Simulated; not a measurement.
# Cr3Se8, a composed functional: a self-consistent calculation at fixed positions

Program: an electronic-structure code (development build), plane waves with its own PAW datasets. The cell is a known structure type with other elements put in, at an estimated volume. It was generated, and needn't be a real material.

## Input

Lengths are in Å, energies in eV and positions fractional. Keys for the starting density, mixing and convergence are left out.

```yaml
crystal:
  lattice:
    - [0.0, 3.99517108, 0.0]
    - [13.12126292, -1.99758554, 0.0]
    - [1.55255763, 0.0, -6.26421445]
  atoms:
    - { symbol: Cr, position: [0.0, 0.0, 0.5] }
    - { symbol: Cr, position: [0.1766, 0.3532, 0.632] }
    - { symbol: Cr, position: [0.8234, 0.6468, 0.368] }
    - { symbol: Se, position: [0.47, 0.94, 0.752] }
    - { symbol: Se, position: [0.53, 0.06, 0.248] }
    - { symbol: Se, position: [0.095, 0.19, 0.573] }
    - { symbol: Se, position: [0.905, 0.81, 0.427] }
    - { symbol: Se, position: [0.665, 0.33, 0.905] }
    - { symbol: Se, position: [0.335, 0.67, 0.095] }
    - { symbol: Se, position: [0.286, 0.572, 0.638] }
    - { symbol: Se, position: [0.714, 0.428, 0.362] }
kpoints:
  mp_grid: { grid: [5, 2, 3], shift: [0.0, 0.0, 0.0] }
magnetization:
  spin_polarized: false
scf:
  occupations: { method: fermi_dirac }
  lower_state_search: "off"
hamiltonian:
  pseudopotentials: { kind: paw }
  xc: { exchange: pbe, correlation: none }
basis:
  ecutwfc: 420
```

## Result

- Free energy: -53435.2355 eV per cell, -4857.7487 eV per atom (its zero depends on the PAW datasets)
- Energy extrapolated to zero smearing: -53434.9492 eV per cell
- Valence electrons: 170
- k-points at the start of the run: 16
- Spin: not polarised

Electrons near each atom are the smooth valence density's integral over a sphere (radii in Å: Cr 1.40, Se 1.40). The spheres may overlap, only waves up to 11 Å⁻¹ are summed, and the values aren't ionic charges.

| Atom | Electrons |
|---|---|
| Cr 1 | 13.12 |
| Cr 2 | 13.16 |
| Cr 3 | 13.16 |
| Se 4 | 14.76 |
| Se 5 | 14.76 |
| Se 6 | 14.89 |
| Se 7 | 14.89 |
| Se 8 | 14.74 |
| Se 9 | 14.74 |
| Se 10 | 14.75 |
| Se 11 | 14.75 |

Long-wave Fourier components of the smooth valence density, as its integral over the cell times exp(-iG·r), in electrons:

| h k l | d, Å | Re | Im |
|---|---|---|---|
| 0 1 0 | 12.736 | -5.43 | 0.00 |
| 0 2 0 | 6.368 | 8.09 | 0.00 |
| 0 0 1 | 6.264 | -49.5 | 0.00 |
| 0 1 1 | 6.248 | 14.3 | 0.00 |
| 0 1 -1 | 5.152 | -25.4 | 0.00 |
| 0 2 1 | 5.124 | -36.3 | 0.00 |
| 0 3 0 | 4.245 | 39.7 | 0.00 |
| 0 2 -1 | 4.010 | 10.5 | 0.00 |
| 0 3 1 | 3.988 | -21.1 | 0.00 |
| 1 0 0 | 3.947 | -2.00 | 0.00 |
| 1 -1 0 | 3.947 | -2.00 | 0.00 |
| 1 1 0 | 3.615 | 3.57 | 0.00 |
| 1 -2 0 | 3.615 | 3.57 | 0.00 |
| 1 0 1 | 3.397 | -10.6 | 0.00 |

This state isn't known to be the ground state.
